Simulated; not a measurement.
# Pb, a composed functional: a self-consistent calculation at fixed positions

Program: an electronic-structure code (development build), plane waves with its own PAW datasets. The cell is a known structure type with other elements put in, at an estimated volume. It was generated, and needn't be a real material.

## Input

Lengths are in Å, energies in eV and positions fractional. Keys for the starting density, mixing and convergence are left out.

```yaml
crystal:
  lattice:
    - [-2.454733, 2.454733, 2.637258]
    - [2.454733, -2.454733, 2.637258]
    - [2.454733, 2.454733, -2.637258]
  atoms:
    - { symbol: Pb, position: [0.0, 0.0, 0.0] }
kpoints:
  mp_grid: { grid: [5, 5, 5], shift: [0.5, 0.5, 0.5] }
magnetization:
  spin_polarized: false
scf:
  occupations: { method: fermi_dirac }
  lower_state_search: "off"
hamiltonian:
  pseudopotentials: { kind: paw }
  xc: { exchange: { pbe: 0.45, rpbe: 0.55 }, correlation: lyp }
basis:
  ecutwfc: 420
```

## Result

- Free energy: -11898.7078 eV per cell, -11898.7078 eV per atom (its zero depends on the PAW datasets)
- Energy extrapolated to zero smearing: -11898.6905 eV per cell
- Valence electrons: 14
- k-points at the start of the run: 18
- Spin: not polarised

Electrons near each atom are the smooth valence density's integral over a sphere (radii in Å: Pb 1.40). The spheres may overlap, only waves up to 11 Å⁻¹ are summed, and the values aren't ionic charges.

| Atom | Electrons |
|---|---|
| Pb 1 | 11.79 |

Long-wave Fourier components of the smooth valence density, as its integral over the cell times exp(-iG·r), in electrons:

| h k l | d, Å | Re | Im |
|---|---|---|---|
| 0 1 0 | 3.594 | 8.71 | 0.00 |
| 0 1 -1 | 3.594 | 8.71 | 0.00 |
| 1 0 0 | 3.594 | 8.71 | 0.00 |
| 1 0 -1 | 3.594 | 8.71 | 0.00 |
| 0 0 1 | 3.471 | 8.47 | 0.00 |
| 1 -1 0 | 3.471 | 8.47 | 0.00 |
| 1 1 -1 | 2.637 | 6.44 | 0.00 |
| 1 -1 1 | 2.455 | 5.89 | 0.00 |
| 1 -1 -1 | 2.455 | 5.89 | 0.00 |
| 0 2 -1 | 2.100 | 4.68 | 0.00 |
| 1 1 0 | 2.100 | 4.68 | 0.00 |
| 1 1 -2 | 2.100 | 4.68 | 0.00 |
| 2 0 -1 | 2.100 | 4.68 | 0.00 |
| 0 1 1 | 2.027 | 4.40 | 0.00 |

This state isn't known to be the ground state.
